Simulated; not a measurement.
# LiBa2IrO6, PBE: a self-consistent calculation at fixed positions

Program: an electronic-structure code (development build), plane waves with its own PAW datasets. The cell is a known structure type with other elements put in, at an estimated volume. It was generated, and needn't be a real material.

## Input

Lengths are in Å, energies in eV and positions fractional. Keys for the starting density, mixing and convergence are left out.

```yaml
crystal:
  lattice:
    - [0.0, 4.095368, 4.095368]
    - [4.095368, 0.0, 4.095368]
    - [4.095368, 4.095368, 0.0]
  atoms:
    - { symbol: Li, position: [0.5, 0.5, 0.5] }
    - { symbol: Ba, position: [0.25, 0.25, 0.25] }
    - { symbol: Ba, position: [0.75, 0.75, 0.75] }
    - { symbol: Ir, position: [0.0, 0.0, 0.0] }
    - { symbol: O, position: [0.767, 0.233, 0.233] }
    - { symbol: O, position: [0.233, 0.767, 0.233] }
    - { symbol: O, position: [0.233, 0.767, 0.767] }
    - { symbol: O, position: [0.767, 0.233, 0.767] }
    - { symbol: O, position: [0.233, 0.233, 0.767] }
    - { symbol: O, position: [0.767, 0.767, 0.233] }
kpoints:
  mp_grid: { grid: [4, 4, 4], shift: [0.0, 0.0, 0.0] }
magnetization:
  spin_polarized: false
scf:
  occupations: { method: fermi_dirac }
  lower_state_search: "off"
hamiltonian:
  pseudopotentials: { kind: paw }
  xc: pbe
total_charge: -2
basis:
  ecutwfc: 420
```

## Result

- Free energy: -27427.1683 eV per cell, -2742.7168 eV per atom (its zero depends on the PAW datasets)
- Energy extrapolated to zero smearing: -27427.0430 eV per cell
- Valence electrons: 78
- k-points at the start of the run: 8
- Spin: not polarised

Electrons near each atom are the smooth valence density's integral over a sphere (radii in Å: Li 1.40, Ba 1.40, Ir 1.40, O 0.95). The spheres may overlap, only waves up to 11 Å⁻¹ are summed, and the values aren't ionic charges.

| Atom | Electrons |
|---|---|
| Li 1 | 3.07 |
| Ba 2 | 7.48 |
| Ba 3 | 7.48 |
| Ir 4 | 17.38 |
| O 5 | 5.75 |
| O 6 | 5.75 |
| O 7 | 5.75 |
| O 8 | 5.75 |
| O 9 | 5.75 |
| O 10 | 5.75 |

Long-wave Fourier components of the smooth valence density, as its integral over the cell times exp(-iG·r), in electrons:

| h k l | d, Å | Re | Im |
|---|---|---|---|
| 0 0 1 | 4.729 | 14.4 | 0.00 |
| 0 1 0 | 4.729 | 14.4 | 0.00 |
| 1 0 0 | 4.729 | 14.4 | 0.00 |
| 1 1 1 | 4.729 | 14.4 | 0.00 |
| 0 1 1 | 4.095 | 14.4 | 0.00 |
| 1 0 1 | 4.095 | 14.4 | 0.00 |
| 1 1 0 | 4.095 | 14.4 | 0.00 |
| 0 1 -1 | 2.896 | 9.13 | 0.00 |
| 1 0 -1 | 2.896 | 9.13 | 0.00 |
| 1 1 2 | 2.896 | 9.13 | 0.00 |
| 1 2 1 | 2.896 | 9.13 | 0.00 |
| 1 -1 0 | 2.896 | 9.13 | 0.00 |
| 2 1 1 | 2.896 | 9.13 | 0.00 |
| 0 1 2 | 2.470 | 5.45 | 0.00 |

This state isn't known to be the ground state.
